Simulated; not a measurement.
# KNdS2, PBE: a self-consistent calculation at fixed positions

Program: an electronic-structure code (development build), plane waves with its own PAW datasets. The cell is strained, with displaced atoms. It was generated, and needn't be a real material.

## Input

Lengths are in Å, energies in eV and positions fractional. Keys for the starting density, mixing and convergence are left out.

```yaml
crystal:
  lattice:
    - [4.215626, 0.024659, 0.029275]
    - [-2.086458, 3.621593, 0.01944]
    - [-2.049355, 1.267984, 7.454276]
  atoms:
    - { symbol: K, position: [0.98877, 0.991773, 0.99391] }
    - { symbol: Nd, position: [0.503895, 0.50861, 0.498769], spin: -2.0 }
    - { symbol: S, position: [0.241106, 0.761354, 0.711694] }
    - { symbol: S, position: [0.756786, 0.21993, 0.29963] }
kpoints:
  mp_grid: { grid: [5, 5, 3], shift: [0.0, 0.0, 0.0] }
magnetization:
  spin_polarized: true
scf:
  occupations: { method: fermi_dirac }
  lower_state_search: "off"
hamiltonian:
  pseudopotentials: { kind: paw }
  xc: pbe
basis:
  ecutwfc: 420
```

## Result

- Free energy: -10680.2447 eV per cell, -2670.0612 eV per atom (its zero depends on the PAW datasets)
- Valence electrons: 35
- Spin: collinear
- Total spin moment of the cell: about -3.0 μB

Electrons near each atom are the smooth valence density's integral over a sphere (radii in Å: K 1.40, Nd 1.40, S 1.32). The spheres may overlap, only waves up to 11 Å⁻¹ are summed, and the values aren't ionic charges. The spin moments are the program's own, from other spheres that don't overlap.

| Atom | Electrons | Spin moment, μB |
|---|---|---|
| K 1 | 7.84 | 0.00 |
| Nd 2 | 11.46 | -3.04 |
| S 3 | 5.33 | 0.06 |
| S 4 | 5.35 | 0.06 |

Long-wave Fourier components of the smooth valence density, as its integral over the cell times exp(-iG·r), in electrons:

| h k l | d, Å | Re | Im |
|---|---|---|---|
| 0 0 1 | 7.456 | -7.03 | 0.33 |
| 0 0 2 | 3.728 | 7.94 | 1.03 |
| 1 0 0 | 3.629 | -1.79 | 0.61 |
| 1 -1 -1 | 3.580 | -1.38 | -0.30 |
| 0 1 0 | 3.576 | -1.14 | 0.79 |
| 0 1 1 | 3.474 | 6.69 | -0.01 |
| 1 0 -1 | 3.461 | 6.82 | -0.34 |
| 1 -1 0 | 3.454 | 6.75 | 0.69 |
| 1 0 1 | 3.095 | 17.4 | 0.29 |
| 1 -1 -2 | 3.040 | 16.9 | -0.10 |
| 0 1 -1 | 3.021 | 16.7 | 0.14 |
| 0 1 2 | 2.846 | 0.64 | 0.83 |
| 1 -1 1 | 2.821 | 0.80 | -0.15 |
| 1 0 -2 | 2.806 | 1.01 | 0.40 |

This state isn't known to be the ground state. An open f shell has many self-consistent states, and a run often ends in a higher one.
